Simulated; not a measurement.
# Cu3P2O8, PBE: a self-consistent calculation at fixed positions

Program: an electronic-structure code (development build), plane waves with its own PAW datasets. The cell is a slab in vacuum. It was generated, and needn't be a real material.

## Input

Lengths are in Å, energies in eV and positions fractional. Keys for the starting density, mixing and convergence are left out.

```yaml
crystal:
  lattice:
    - [5.190606, 0.0, 0.0]
    - [2.062744, 5.841458, 0.0]
    - [0.0, 0.0, 21.15201253]
  atoms:
    - { symbol: Cu, position: [0.107321, 0.967151, 0.45431523] }
    - { symbol: Cu, position: [0.463541, 0.277252, 0.50985289] }
    - { symbol: Cu, position: [0.105836, 0.628645, 0.59814699] }
    - { symbol: P, position: [0.561598, 0.736258, 0.52008928] }
    - { symbol: P, position: [0.998051, 0.214722, 0.57920002] }
    - { symbol: O, position: [0.361111, 0.341778, 0.4168089] }
    - { symbol: O, position: [0.782187, 0.650834, 0.48003226] }
    - { symbol: O, position: [0.836784, 0.116571, 0.50830572] }
    - { symbol: O, position: [0.686699, 0.763833, 0.59646022] }
    - { symbol: O, position: [0.408575, 0.999136, 0.50060605] }
    - { symbol: O, position: [0.761436, 0.012114, 0.40185302] }
    - { symbol: O, position: [0.384367, 0.602734, 0.52502639] }
    - { symbol: O, position: [0.161085, 0.335618, 0.57626254] }
kpoints:
  mp_grid: { grid: [4, 3, 1], shift: [0.0, 0.0, 0.0] }
magnetization:
  spin_polarized: false
scf:
  occupations: { method: fermi_dirac }
  lower_state_search: "off"
hamiltonian:
  pseudopotentials: { kind: paw }
  xc: pbe
efield:
  axis: 3
  dipole_correction: true
basis:
  ecutwfc: 420
```

## Result

- Free energy: -25907.4743 eV per cell, -1992.8826 eV per atom (its zero depends on the PAW datasets)
- Energy extrapolated to zero smearing: -25907.2435 eV per cell
- Valence electrons: 115
- k-points at the start of the run: 7
- Spin: not polarised

Electrons near each atom are the smooth valence density's integral over a sphere (radii in Å: Cu 1.40, P 1.39, O 0.95). The spheres may overlap, only waves up to 11 Å⁻¹ are summed, and the values aren't ionic charges.

| Atom | Electrons |
|---|---|
| Cu 1 | 18.79 |
| Cu 2 | 19.30 |
| Cu 3 | 18.69 |
| P 4 | 10.14 |
| P 5 | 6.95 |
| O 6 | 5.20 |
| O 7 | 6.00 |
| O 8 | 5.66 |
| O 9 | 5.61 |
| O 10 | 5.88 |
| O 11 | 5.20 |
| O 12 | 6.03 |
| O 13 | 6.21 |

Long-wave Fourier components of the smooth valence density, as its integral over the cell times exp(-iG·r), in electrons:

| h k l | d, Å | Re | Im |
|---|---|---|---|
| 0 0 1 | 21.152 | -105 | 9.81 |
| 0 0 2 | 10.576 | 80.0 | -15.2 |
| 0 0 3 | 7.051 | -47.6 | 13.9 |
| 0 1 0 | 5.841 | 4.56 | -0.88 |
| 0 1 1 | 5.631 | -13.0 | -11.4 |
| 0 1 -1 | 5.631 | 1.76 | 16.9 |
| 0 0 4 | 5.288 | 18.8 | -6.48 |
| 0 1 2 | 5.113 | 19.4 | 16.7 |
| 0 1 -2 | 5.113 | -2.77 | -31.6 |
| 1 0 0 | 4.894 | 3.27 | -17.9 |
| 1 0 1 | 4.768 | 3.81 | 21.4 |
| 1 0 -1 | 4.768 | -4.80 | 11.5 |
| 1 1 0 | 4.576 | 1.70 | 25.2 |
| 0 1 3 | 4.498 | -20.2 | -14.6 |

This state isn't known to be the ground state.
